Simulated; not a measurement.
# S6Tl6B2, r2SCAN: a self-consistent calculation at fixed positions

Program: an electronic-structure code (development build), plane waves with its own PAW datasets. The cell is strained, with displaced atoms. It was generated, and needn't be a real material.

## Input

Lengths are in Å, energies in eV and positions fractional. Keys for the starting density, mixing and convergence are left out.

```yaml
crystal:
  lattice:
    - [5.563484, 0.012793, -0.008079]
    - [0.022793, 9.596753, 0.087808]
    - [-0.976694, 0.057735, 6.784671]
  atoms:
    - { symbol: S, position: [0.685645, 0.259729, 0.438473] }
    - { symbol: S, position: [0.343513, 0.749277, 0.547399] }
    - { symbol: Tl, position: [0.691346, 0.555448, 0.309539] }
    - { symbol: Tl, position: [0.261015, 0.049137, 0.672808] }
    - { symbol: Tl, position: [0.276888, 0.438524, 0.665372] }
    - { symbol: Tl, position: [0.704244, 0.952819, 0.31675] }
    - { symbol: B, position: [0.369353, 0.236818, 0.261358] }
    - { symbol: B, position: [0.595547, 0.743409, 0.746612] }
    - { symbol: S, position: [0.248894, 0.102449, 0.166986] }
    - { symbol: S, position: [0.745742, 0.592231, 0.837533] }
    - { symbol: S, position: [0.747832, 0.902832, 0.816906] }
    - { symbol: S, position: [0.204262, 0.41218, 0.185528] }
    - { symbol: Tl, position: [0.830511, 0.248972, 0.988574] }
    - { symbol: Tl, position: [0.192392, 0.748577, 0.036759] }
kpoints:
  mp_grid: { grid: [3, 2, 3], shift: [0.0, 0.0, 0.0] }
magnetization:
  spin_polarized: false
scf:
  occupations: { method: fermi_dirac, width: 0.0108 }
  lower_state_search: "off"
hamiltonian:
  pseudopotentials: { kind: paw }
  xc: r2scan
basis:
  ecutwfc: 500
```

## Result

- Free energy: -74505.2267 eV per cell, -5321.8019 eV per atom (its zero depends on the PAW datasets)
- Energy extrapolated to zero smearing: -74505.2267 eV per cell
- Valence electrons: 120
- k-points at the start of the run: 10
- Spin: not polarised

Electrons near each atom are the smooth valence density's integral over a sphere (radii in Å: S 1.32, Tl 1.40, B 1.15). The spheres may overlap, only waves up to 11 Å⁻¹ are summed, and the values aren't ionic charges.

| Atom | Electrons |
|---|---|
| S 1 | 5.30 |
| S 2 | 5.46 |
| Tl 3 | 11.17 |
| Tl 4 | 11.14 |
| Tl 5 | 11.14 |
| Tl 6 | 11.16 |
| B 7 | 3.42 |
| B 8 | 3.50 |
| S 9 | 5.79 |
| S 10 | 5.54 |
| S 11 | 5.48 |
| S 12 | 5.39 |
| Tl 13 | 11.19 |
| Tl 14 | 11.14 |

Long-wave Fourier components of the smooth valence density, as the integral over the cell of the density times exp(-iG·r), in electrons:

| h k l | d, Å | Re | Im |
|---|---|---|---|
| 0 1 0 | 9.595 | -0.21 | -0.57 |
| 0 0 1 | 6.782 | 1.92 | -3.34 |
| 0 1 1 | 5.586 | -2.03 | 1.66 |
| 1 0 0 | 5.505 | -7.27 | -1.18 |
| 0 1 -1 | 5.492 | 1.66 | -0.28 |
| 0 2 0 | 4.798 | 4.56 | -0.14 |
| 1 1 0 | 4.790 | 1.03 | -4.42 |
| 1 -1 0 | 4.761 | 0.19 | 4.09 |
| 1 0 -1 | 4.612 | 0.37 | 0.37 |
| 1 -1 -1 | 4.167 | -10.1 | -3.36 |
| 1 1 -1 | 4.147 | 6.89 | -0.94 |
| 1 0 1 | 4.002 | 28.9 | 3.37 |
| 0 2 1 | 3.950 | -21.2 | -1.64 |
| 0 2 -1 | 3.884 | -17.3 | -2.56 |

This state isn't known to be the ground state.
